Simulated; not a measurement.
# SbSn3, LDA with spin-orbit coupling: a self-consistent calculation at fixed positions

Program: an electronic-structure code (development build), plane waves with its own PAW datasets. The cell is a known structure type with other elements put in, at an estimated volume, with no exact symmetry. It was generated, and needn't be a real material.

## Input

Lengths are in Å, energies in eV and positions fractional. Keys for the starting density, mixing and convergence are left out.

```yaml
crystal:
  lattice:
    - [4.63119181, -0.01624805, 0.03071893]
    - [-0.01624805, 4.63714104, -0.22017028]
    - [0.03071893, -0.22017028, 4.5445227]
  atoms:
    - { symbol: Sb, position: [0.068494, 0.033483, 0.007013] }
    - { symbol: Sn, position: [0.010105, 0.429263, 0.435051] }
    - { symbol: Sn, position: [0.590049, 0.000534, 0.487306] }
    - { symbol: Sn, position: [0.479221, 0.541212, 0.104137] }
kpoints:
  mp_grid: { grid: [4, 4, 4], shift: [0.0, 0.0, 0.5] }
magnetization:
  noncollinear: true
  spin_orbit: true
scf:
  occupations: { method: fermi_dirac }
hamiltonian:
  pseudopotentials: { kind: paw_fr }
  xc: lda
basis:
  ecutwfc: 420
```

## Result

- Free energy: -23981.0390 eV per cell, -5995.2597 eV per atom (its zero depends on the PAW datasets)
- Energy extrapolated to zero smearing: -23981.0048 eV per cell
- Valence electrons: 57
- k-points at the start of the run: 32
- Spin: spinor wavefunctions, with every site's spin moment under 0.01 μB

Electrons near each atom are the smooth valence density's integral over a sphere (radii in Å: Sb 1.40, Sn 1.40). The spheres may overlap, only waves up to 11 Å⁻¹ are summed, and the values aren't ionic charges.

| Atom | Electrons |
|---|---|
| Sb 1 | 13.24 |
| Sn 2 | 12.50 |
| Sn 3 | 12.34 |
| Sn 4 | 12.41 |

Long-wave Fourier components of the smooth valence density, as its integral over the cell times exp(-iG·r), in electrons:

| h k l | d, Å | Re | Im |
|---|---|---|---|
| 1 0 0 | 4.631 | 1.57 | -1.17 |
| 0 1 0 | 4.621 | 1.98 | -4.35 |
| 0 0 1 | 4.529 | -0.45 | -12.1 |
| 0 1 -1 | 3.401 | 1.37 | -4.01 |
| 1 -1 0 | 3.281 | 2.34 | 10.2 |
| 1 1 0 | 3.261 | 0.84 | -5.35 |
| 1 0 1 | 3.259 | 0.37 | -6.98 |
| 1 0 -1 | 3.217 | 1.79 | -10.9 |
| 0 1 1 | 3.090 | 0.91 | 9.97 |
| 1 -1 1 | 2.760 | 29.5 | -8.39 |
| 1 1 -1 | 2.723 | 26.6 | -5.54 |
| 1 1 1 | 2.576 | 22.1 | -8.16 |
| 1 -1 -1 | 2.565 | 20.9 | -5.05 |
| 2 0 0 | 2.315 | 19.4 | -10.1 |

This state isn't known to be the ground state.
